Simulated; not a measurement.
# In2Se4Tl2, a composed functional: a self-consistent calculation at fixed positions

Program: an electronic-structure code (development build), plane waves with its own PAW datasets. The cell is a known structure type with other elements put in, at an estimated volume, with no exact symmetry. It was generated, and needn't be a real material.

## Input

Lengths are in Å, energies in eV and positions fractional. Keys for the starting density, mixing and convergence are left out.

```yaml
crystal:
  lattice:
    - [-4.03850483, 4.02113673, 3.33261011]
    - [4.0861906, -3.97281818, 3.33186283]
    - [3.98112218, 3.91543455, -3.2755858]
  atoms:
    - { symbol: In, position: [0.758014, 0.228777, 0.423162] }
    - { symbol: In, position: [0.304949, 0.801946, 0.511668] }
    - { symbol: Se, position: [0.704419, 0.178957, 0.793129] }
    - { symbol: Se, position: [0.213265, 0.287805, 0.501866] }
    - { symbol: Se, position: [0.258263, 0.791381, 0.149578] }
    - { symbol: Se, position: [0.7887, 0.651589, 0.490436] }
    - { symbol: Tl, position: [0.251681, 0.263177, 0.050556] }
    - { symbol: Tl, position: [0.728185, 0.728315, 0.974149] }
kpoints:
  mp_grid: { grid: [4, 4, 3], shift: [0.5, 0.0, 0.0] }
magnetization:
  spin_polarized: false
scf:
  occupations: { method: fermi_dirac }
  lower_state_search: "off"
hamiltonian:
  pseudopotentials: { kind: paw }
  xc: { exchange: { rpw86: 0.35, b88: 0.65 }, correlation: pbe }
basis:
  ecutwfc: 420
```

## Result

- Free energy: -56210.4972 eV per cell, -7026.3122 eV per atom (its zero depends on the PAW datasets)
- Energy extrapolated to zero smearing: -56210.4953 eV per cell
- Valence electrons: 116
- k-points at the start of the run: 24
- Spin: not polarised

Electrons near each atom are the smooth valence density's integral over a sphere (radii in Å: In 1.40, Se 1.40, Tl 1.40). The spheres may overlap, only waves up to 11 Å⁻¹ are summed, and the values aren't ionic charges.

| Atom | Electrons |
|---|---|
| In 1 | 11.45 |
| In 2 | 11.72 |
| Se 3 | 15.18 |
| Se 4 | 14.89 |
| Se 5 | 15.18 |
| Se 6 | 14.92 |
| Tl 7 | 11.21 |
| Tl 8 | 11.19 |

Long-wave Fourier components of the smooth valence density, as the integral over the cell of the density times exp(-iG·r), in electrons:

| h k l | d, Å | Re | Im |
|---|---|---|---|
| 1 -1 0 | 5.698 | -6.16 | -2.10 |
| 0 0 1 | 5.616 | -16.0 | -4.24 |
| 0 1 0 | 5.174 | 0.75 | -1.83 |
| 1 0 0 | 5.140 | -2.59 | -0.09 |
| 1 0 -1 | 5.101 | 15.8 | 0.32 |
| 0 1 -1 | 5.067 | -5.15 | 3.37 |
| 1 -1 -1 | 4.033 | 7.94 | 2.07 |
| 1 -1 1 | 3.968 | 0.25 | 1.63 |
| 1 1 -1 | 3.332 | 12.7 | 9.50 |
| 1 -2 0 | 3.187 | -37.2 | 8.42 |
| 0 1 1 | 3.175 | 19.0 | 7.68 |
| 2 -1 -1 | 3.170 | -32.5 | 3.81 |
| 2 -1 0 | 3.163 | 17.6 | -3.99 |
| 1 0 1 | 3.151 | -23.3 | -6.36 |

This state isn't known to be the ground state.
